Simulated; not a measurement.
# Ba2Ti2S6, a composed functional: a self-consistent calculation at fixed positions

Program: an electronic-structure code (development build), plane waves with its own PAW datasets. The cell is a known structure type with other elements put in, at an estimated volume. It was generated, and needn't be a real material.

## Input

Lengths are in Å, energies in eV and positions fractional. Keys for the starting density, mixing and convergence are left out.

```yaml
crystal:
  lattice:
    - [3.41800469, 5.81028477, 0.0]
    - [3.41800469, -5.81028477, 0.0]
    - [0.0, 0.0, -5.66470678]
  atoms:
    - { symbol: Ba, position: [0.3364, 0.6636, 0.75] }
    - { symbol: Ba, position: [0.6636, 0.3364, 0.25] }
    - { symbol: Ti, position: [0.0, 0.0, 0.0] }
    - { symbol: Ti, position: [0.0, 0.0, 0.5] }
    - { symbol: S, position: [0.8303, 0.1697, 0.75] }
    - { symbol: S, position: [0.1697, 0.8303, 0.25] }
    - { symbol: S, position: [0.3271, 0.1601, 0.75] }
    - { symbol: S, position: [0.6729, 0.8399, 0.25] }
    - { symbol: S, position: [0.1601, 0.3271, 0.25] }
    - { symbol: S, position: [0.8399, 0.6729, 0.75] }
kpoints:
  mp_grid: { grid: [3, 3, 3], shift: [0.0, 0.0, 0.5] }
magnetization:
  spin_polarized: false
scf:
  occupations: { method: cold, width: 0.0118 }
  lower_state_search: "off"
hamiltonian:
  pseudopotentials: { kind: paw }
  xc: { exchange: { b88: 0.3, rpw86: 0.7 }, correlation: pbesol }
basis:
  ecutwfc: 420
```

## Result

- Free energy: -22564.0805 eV per cell, -2256.4080 eV per atom (its zero depends on the PAW datasets)
- Energy extrapolated to zero smearing: -22564.0804 eV per cell
- Valence electrons: 80
- k-points at the start of the run: 8
- Spin: not polarised

Electrons near each atom are the smooth valence density's integral over a sphere (radii in Å: Ba 1.40, Ti 1.40, S 1.32). The spheres may overlap, only waves up to 11 Å⁻¹ are summed, and the values aren't ionic charges.

| Atom | Electrons |
|---|---|
| Ba 1 | 7.30 |
| Ba 2 | 7.30 |
| Ti 3 | 11.24 |
| Ti 4 | 11.24 |
| S 5 | 5.40 |
| S 6 | 5.40 |
| S 7 | 5.43 |
| S 8 | 5.43 |
| S 9 | 5.43 |
| S 10 | 5.43 |

Long-wave Fourier components of the smooth valence density, as its integral over the cell times exp(-iG·r), in electrons:

| h k l | d, Å | Re | Im |
|---|---|---|---|
| 1 0 0 | 5.892 | 18.5 | 0.00 |
| 0 1 0 | 5.892 | 18.5 | 0.00 |
| 1 -1 0 | 5.810 | 18.3 | 0.00 |
| 0 1 1 | 4.084 | -2.44 | 0.00 |
| 0 1 -1 | 4.084 | 2.44 | 0.00 |
| 1 0 1 | 4.084 | 2.44 | 0.00 |
| 1 0 -1 | 4.084 | -2.44 | 0.00 |
| 1 -1 1 | 4.056 | -2.31 | 0.00 |
| 1 -1 -1 | 4.056 | 2.31 | 0.00 |
| 1 1 0 | 3.418 | 17.8 | 0.00 |
| 2 -1 0 | 3.370 | 17.5 | 0.00 |
| 1 -2 0 | 3.370 | 17.5 | 0.00 |
| 2 0 0 | 2.946 | 3.31 | 0.00 |
| 0 2 0 | 2.946 | 3.31 | 0.00 |

This state isn't known to be the ground state.
